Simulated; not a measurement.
# Ag10As6, r2SCAN: a self-consistent calculation at fixed positions

Program: an electronic-structure code (development build), plane waves with its own PAW datasets. The cell is a known structure type with other elements put in, at an estimated volume. It was generated, and needn't be a real material.

## Input

Lengths are in Å, energies in eV and positions fractional. Keys for the starting density, mixing and convergence are left out.

```yaml
crystal:
  lattice:
    - [-3.912499, 3.912499, 5.515616]
    - [3.912499, -3.912499, 5.515616]
    - [3.912499, 3.912499, -5.515616]
  atoms:
    - { symbol: Ag, position: [0.8064, 0.3064, 0.7952] }
    - { symbol: Ag, position: [0.3064, 0.5112, 0.5] }
    - { symbol: Ag, position: [0.5112, 0.0112, 0.2048] }
    - { symbol: Ag, position: [0.0112, 0.8064, 0.5] }
    - { symbol: Ag, position: [0.6936, 0.4888, 0.5] }
    - { symbol: Ag, position: [0.1936, 0.6936, 0.2048] }
    - { symbol: Ag, position: [0.9888, 0.1936, 0.5] }
    - { symbol: Ag, position: [0.4888, 0.9888, 0.7952] }
    - { symbol: Ag, position: [0.0, 0.0, 0.0] }
    - { symbol: Ag, position: [0.5, 0.5, 0.0] }
    - { symbol: As, position: [0.8413, 0.3413, 0.1826] }
    - { symbol: As, position: [0.3413, 0.1587, 0.5] }
    - { symbol: As, position: [0.1587, 0.6587, 0.8174] }
    - { symbol: As, position: [0.6587, 0.8413, 0.5] }
    - { symbol: As, position: [0.25, 0.25, 0.0] }
    - { symbol: As, position: [0.75, 0.75, 0.0] }
kpoints:
  mp_grid: { grid: [3, 3, 3], shift: [0.0, 0.0, 0.0] }
magnetization:
  spin_polarized: false
scf:
  occupations: { method: fermi_dirac, width: 0.0895 }
  lower_state_search: "off"
hamiltonian:
  pseudopotentials: { kind: paw }
  xc: r2scan
basis:
  ecutwfc: 500
```

## Result

- Free energy: -105221.4634 eV per cell, -6576.3415 eV per atom (its zero depends on the PAW datasets)
- Energy extrapolated to zero smearing: -105221.3647 eV per cell
- Valence electrons: 280
- k-points at the start of the run: 6
- Spin: not polarised

Electrons near each atom are the smooth valence density's integral over a sphere (radii in Å: Ag 1.40, As 1.40). The spheres may overlap, only waves up to 11 Å⁻¹ are summed, and the values aren't ionic charges.

| Atom | Electrons |
|---|---|
| Ag 1 | 17.90 |
| Ag 2 | 17.90 |
| Ag 3 | 17.90 |
| Ag 4 | 17.90 |
| Ag 5 | 17.90 |
| Ag 6 | 17.90 |
| Ag 7 | 17.90 |
| Ag 8 | 17.90 |
| Ag 9 | 17.94 |
| Ag 10 | 17.94 |
| As 11 | 13.82 |
| As 12 | 13.82 |
| As 13 | 13.82 |
| As 14 | 13.82 |
| As 15 | 13.77 |
| As 16 | 13.77 |

Long-wave Fourier components of the smooth valence density, as its integral over the cell times exp(-iG·r), in electrons:

| h k l | d, Å | Re | Im |
|---|---|---|---|
| 0 0 1 | 5.533 | -3.85 | 0.00 |
| 1 -1 0 | 5.533 | -3.85 | 0.00 |
| 1 1 -1 | 5.516 | 4.51 | 0.00 |
| 1 -1 -1 | 3.913 | 0.61 | 0.00 |
| 1 -1 1 | 3.913 | 0.61 | 0.00 |
| 0 2 -1 | 3.906 | 10.0 | 0.00 |
| 1 1 0 | 3.906 | 10.0 | 0.00 |
| 1 1 -2 | 3.906 | 10.0 | 0.00 |
| 2 0 -1 | 3.906 | 10.0 | 0.00 |
| 0 1 1 | 3.336 | 12.4 | 0.00 |
| 1 -2 0 | 3.336 | -12.4 | 0.00 |
| 1 -2 1 | 3.336 | 12.4 | 0.00 |
| 0 1 -2 | 3.336 | -12.4 | 0.00 |
| 1 0 1 | 3.336 | -12.4 | 0.00 |

This state isn't known to be the ground state.
